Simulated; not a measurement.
# H2Al2Sr, PBE0: a self-consistent calculation at fixed positions

Program: an electronic-structure code (development build), plane waves with its own PAW datasets. The cell matches entry 1521079 of the Crystallography Open Database, at 0.985 times its volume per atom.

## Input

Lengths are in Å, energies in eV and positions fractional. Keys for the starting density, mixing and convergence are left out.

```yaml
crystal:
  lattice:
    - [2.251569, 3.899828, 0.0]
    - [-2.251569, 3.899828, 0.0]
    - [0.0, 0.0, 4.698278]
  atoms:
    - { symbol: H, position: [0.3333, 0.3334, 0.0976] }
    - { symbol: H, position: [0.6667, 0.6666, 0.9024] }
    - { symbol: Al, position: [0.3333, 0.3334, 0.4589] }
    - { symbol: Al, position: [0.6667, 0.6666, 0.5411] }
    - { symbol: Sr, position: [0.0, 0.0, 0.0] }
kpoints:
  mp_grid: { grid: [3, 3, 3], shift: [0, 0, 0] }
magnetization:
  spin_polarized: false
scf:
  occupations: { method: gaussian, width: 0.0236 }
hamiltonian:
  pseudopotentials: { kind: paw }
  xc: pbe0
basis:
  ecutwfc: 420
```

## Result

The hybrid ran on the mesh above. Its free energy and density were then corrected to a 5×5×4 mesh, by adding the change that a PBE run showed between the two meshes.

- Free energy: -4656.1547 eV per cell, -931.2309 eV per atom (its zero depends on the PAW datasets)
- Valence electrons: 18
- k-points at the start of the run: 10
- Spin: not polarised

Electrons near each atom are the smooth valence density's integral over a sphere (radii in Å: H 0.66, Al 1.40, Sr 1.40). The spheres may overlap, only waves up to 11 Å⁻¹ are summed, and the values aren't ionic charges.

| Atom | Electrons |
|---|---|
| H 1 | 0.68 |
| H 2 | 0.68 |
| Al 3 | 2.23 |
| Al 4 | 2.23 |
| Sr 5 | 8.00 |

Long-wave Fourier components of the smooth valence density, as its integral over the cell times exp(-iG·r), in electrons:

| h k l | d, Å | Re | Im |
|---|---|---|---|
| 0 0 1 | 4.698 | 5.14 | 0.00 |
| 0 1 0 | 3.900 | 3.98 | 0.00 |
| 1 0 0 | 3.900 | 3.99 | 0.00 |
| 1 1 0 | 3.900 | 3.99 | 0.00 |
| 0 1 1 | 3.001 | 3.49 | 0.00 |
| 0 1 -1 | 3.001 | 5.47 | 0.00 |
| 1 0 1 | 3.001 | 3.49 | 0.00 |
| 1 0 -1 | 3.001 | 5.47 | 0.00 |
| 1 1 1 | 3.001 | 5.47 | 0.00 |
| 1 1 -1 | 3.001 | 3.49 | 0.00 |
| 0 0 2 | 2.349 | 3.89 | 0.00 |
| 1 2 0 | 2.252 | 3.96 | 0.00 |
| 1 -1 0 | 2.252 | 3.96 | 0.00 |
| 2 1 0 | 2.252 | 3.96 | 0.00 |

This state isn't known to be the ground state.
